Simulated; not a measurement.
# K4O4Ag4, r2SCAN: a self-consistent calculation at fixed positions

Program: an electronic-structure code (development build), plane waves with its own PAW datasets. The cell is strained, with displaced atoms. It was generated, and needn't be a real material.

## Input

Lengths are in Å, energies in eV and positions fractional. Keys for the starting density, mixing and convergence are left out.

```yaml
crystal:
  lattice:
    - [0.116813, -0.03995, 5.509534]
    - [4.96345, -5.020099, 2.897178]
    - [4.948989, 5.122452, -2.684941]
  atoms:
    - { symbol: K, position: [0.767978, 0.193396, 0.176204] }
    - { symbol: K, position: [0.037558, 0.17399, 0.802492] }
    - { symbol: K, position: [0.758032, 0.825319, 0.81103] }
    - { symbol: K, position: [0.399716, 0.825724, 0.165522] }
    - { symbol: O, position: [0.244855, 0.197509, 0.191588] }
    - { symbol: O, position: [0.521027, 0.205614, 0.797385] }
    - { symbol: O, position: [0.25762, 0.811925, 0.79976] }
    - { symbol: O, position: [0.936118, 0.800259, 0.202671] }
    - { symbol: Ag, position: [0.380515, 0.216224, 0.497502] }
    - { symbol: Ag, position: [0.392228, 0.517232, 0.784637] }
    - { symbol: Ag, position: [0.118606, 0.795805, 0.511308] }
    - { symbol: Ag, position: [0.083554, 0.508712, 0.196829] }
kpoints:
  mp_grid: { grid: [4, 3, 3], shift: [0.0, 0.5, 0.0] }
magnetization:
  spin_polarized: false
scf:
  occupations: { method: methfessel_paxton, width: 0.022 }
  lower_state_search: "off"
hamiltonian:
  pseudopotentials: { kind: paw }
  xc: r2scan
basis:
  ecutwfc: 500
```

## Result

- Free energy: -38859.5900 eV per cell, -3238.2992 eV per atom (its zero depends on the PAW datasets)
- Energy extrapolated to zero smearing: -38859.5900 eV per cell
- Valence electrons: 136
- k-points at the start of the run: 19
- Spin: not polarised

Electrons near each atom are the smooth valence density's integral over a sphere (radii in Å: K 1.40, O 0.95, Ag 1.40). The spheres may overlap, only waves up to 11 Å⁻¹ are summed, and the values aren't ionic charges.

| Atom | Electrons |
|---|---|
| K 1 | 7.87 |
| K 2 | 7.88 |
| K 3 | 7.87 |
| K 4 | 7.88 |
| O 5 | 5.56 |
| O 6 | 5.55 |
| O 7 | 5.63 |
| O 8 | 5.57 |
| Ag 9 | 18.04 |
| Ag 10 | 18.12 |
| Ag 11 | 18.10 |
| Ag 12 | 18.12 |

Long-wave Fourier components of the smooth valence density, as the integral over the cell of the density times exp(-iG·r), in electrons:

| h k l | d, Å | Re | Im |
|---|---|---|---|
| 0 0 1 | 7.147 | -5.01 | 2.51 |
| 0 1 0 | 6.999 | -5.03 | 1.92 |
| 0 1 -1 | 5.050 | -7.32 | 0.18 |
| 0 1 1 | 4.952 | -11.7 | 2.20 |
| 1 1 0 | 4.902 | 2.63 | 33.3 |
| 1 1 -1 | 4.865 | 0.44 | -40.0 |
| 1 0 0 | 4.803 | 3.16 | -40.0 |
| 1 0 -1 | 4.727 | -0.56 | 41.1 |
| 0 0 2 | 3.573 | -27.0 | -6.92 |
| 1 1 1 | 3.532 | -2.08 | 10.4 |
| 1 2 -1 | 3.523 | 2.30 | -8.54 |
| 1 2 0 | 3.520 | 0.36 | 8.83 |
| 1 0 1 | 3.512 | 3.21 | -6.78 |
| 0 2 0 | 3.499 | -26.9 | -1.04 |

This state isn't known to be the ground state.
